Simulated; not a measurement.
# NaS, a composed functional: a self-consistent calculation at fixed positions

Program: an electronic-structure code (development build), plane waves with its own PAW datasets. The cell is a known structure type with other elements put in, at an estimated volume. It was generated, and needn't be a real material.

## Input

Lengths are in Å, energies in eV and positions fractional. Keys for the starting density, mixing and convergence are left out.

```yaml
crystal:
  lattice:
    - [0.0, 2.799511, 2.799511]
    - [2.799511, 0.0, 2.799511]
    - [2.799511, 2.799511, 0.0]
  atoms:
    - { symbol: Na, position: [0.0, 0.0, 0.0] }
    - { symbol: S, position: [0.5, 0.5, 0.5] }
kpoints:
  mp_grid: { grid: [3, 3, 3], shift: [0, 0, 0] }
magnetization:
  spin_polarized: false
scf:
  occupations: { method: fermi_dirac }
hamiltonian:
  pseudopotentials: { kind: paw }
  xc:
    exchange: pbe
    correlation: pbe
    exx: { coeff: 0.406, omega: 0.176 }
basis:
  ecutwfc: 420
```

## Result

The hybrid ran on the mesh above. Its free energy and density were then corrected to a 6×6×6 mesh, by adding the change that a PBE run showed between the two meshes.

- Free energy: -2389.5818 eV per cell, -1194.7909 eV per atom (its zero depends on the PAW datasets)
- Valence electrons: 15
- k-points at the start of the run: 4
- Spin: not polarised

Electrons near each atom are the smooth valence density's integral over a sphere (radii in Å: Na 1.40, S 1.32). The spheres may overlap, only waves up to 11 Å⁻¹ are summed, and the values aren't ionic charges.

| Atom | Electrons |
|---|---|
| Na 1 | 8.35 |
| S 2 | 5.05 |

Long-wave Fourier components of the smooth valence density, as its integral over the cell times exp(-iG·r), in electrons:

| h k l | d, Å | Re | Im |
|---|---|---|---|
| 0 0 1 | 3.233 | 3.95 | 0.00 |
| 0 1 0 | 3.233 | 3.95 | 0.00 |
| 1 0 0 | 3.233 | 3.95 | 0.00 |
| 1 1 1 | 3.233 | 3.95 | 0.00 |
| 0 1 1 | 2.800 | 8.70 | 0.00 |
| 1 0 1 | 2.800 | 8.70 | 0.00 |
| 1 1 0 | 2.800 | 8.70 | 0.00 |
| 1 2 1 | 1.980 | 6.02 | 0.00 |
| 2 1 1 | 1.980 | 6.02 | 0.00 |
| 0 1 -1 | 1.980 | 6.02 | 0.00 |
| 1 0 -1 | 1.980 | 6.02 | 0.00 |
| 1 1 2 | 1.980 | 6.02 | 0.00 |
| 1 -1 0 | 1.980 | 6.02 | 0.00 |
| 0 1 2 | 1.688 | 4.39 | 0.00 |

This state isn't known to be the ground state.
